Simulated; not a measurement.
# Cu2Br2, PBE: a self-consistent calculation at fixed positions

Program: an electronic-structure code (development build), plane waves with its own PAW datasets. The cell is strained, with displaced atoms. It was generated, and needn't be a real material.

## Input

Lengths are in Å, energies in eV and positions fractional. Keys for the starting density, mixing and convergence are left out.

```yaml
crystal:
  lattice:
    - [2.060664, 3.72111, 0.037298]
    - [-1.974842, 3.671561, 0.002859]
    - [0.056493, 0.038033, 6.747343]
  atoms:
    - { symbol: Cu, position: [0.36023, 0.319648, 0.998761] }
    - { symbol: Cu, position: [0.684397, 0.659015, 0.488959] }
    - { symbol: Br, position: [0.312917, 0.325832, 0.397812] }
    - { symbol: Br, position: [0.610618, 0.683339, 0.887141] }
kpoints:
  mp_grid: { grid: [5, 5, 3], shift: [0.0, 0.0, 0.0] }
magnetization:
  spin_polarized: false
scf:
  occupations: { method: gaussian, width: 0.0536 }
  lower_state_search: "off"
hamiltonian:
  pseudopotentials: { kind: paw }
  xc: pbe
basis:
  ecutwfc: 420
```

## Result

- Free energy: -18817.4721 eV per cell, -4704.3680 eV per atom (its zero depends on the PAW datasets)
- Energy extrapolated to zero smearing: -18817.4721 eV per cell
- Valence electrons: 52
- k-points at the start of the run: 38
- Spin: not polarised

Electrons near each atom are the smooth valence density's integral over a sphere (radii in Å: Cu 1.40, Br 1.40). The spheres may overlap, only waves up to 11 Å⁻¹ are summed, and the values aren't ionic charges.

| Atom | Electrons |
|---|---|
| Cu 1 | 18.35 |
| Cu 2 | 18.40 |
| Br 3 | 6.18 |
| Br 4 | 6.13 |

Long-wave Fourier components of the smooth valence density, as the integral over the cell of the density times exp(-iG·r), in electrons:

| h k l | d, Å | Re | Im |
|---|---|---|---|
| 0 0 1 | 6.746 | -0.19 | -0.78 |
| 1 1 0 | 3.695 | -19.0 | 0.36 |
| 1 0 0 | 3.577 | -20.5 | 1.25 |
| 0 1 0 | 3.506 | -18.1 | -0.91 |
| 0 0 2 | 3.373 | 31.9 | 9.04 |
| 1 1 1 | 3.256 | 5.47 | 23.0 |
| 1 1 -1 | 3.226 | 0.42 | 20.6 |
| 1 0 1 | 3.187 | -6.45 | -21.8 |
| 1 0 -1 | 3.134 | -2.51 | -20.8 |
| 0 1 -1 | 3.123 | 4.35 | -22.2 |
| 0 1 1 | 3.099 | -0.50 | -21.1 |
| 1 1 2 | 2.505 | -11.7 | -1.56 |
| 1 0 2 | 2.479 | -15.2 | -1.34 |
| 1 1 -2 | 2.478 | -15.1 | 3.93 |

This state isn't known to be the ground state.
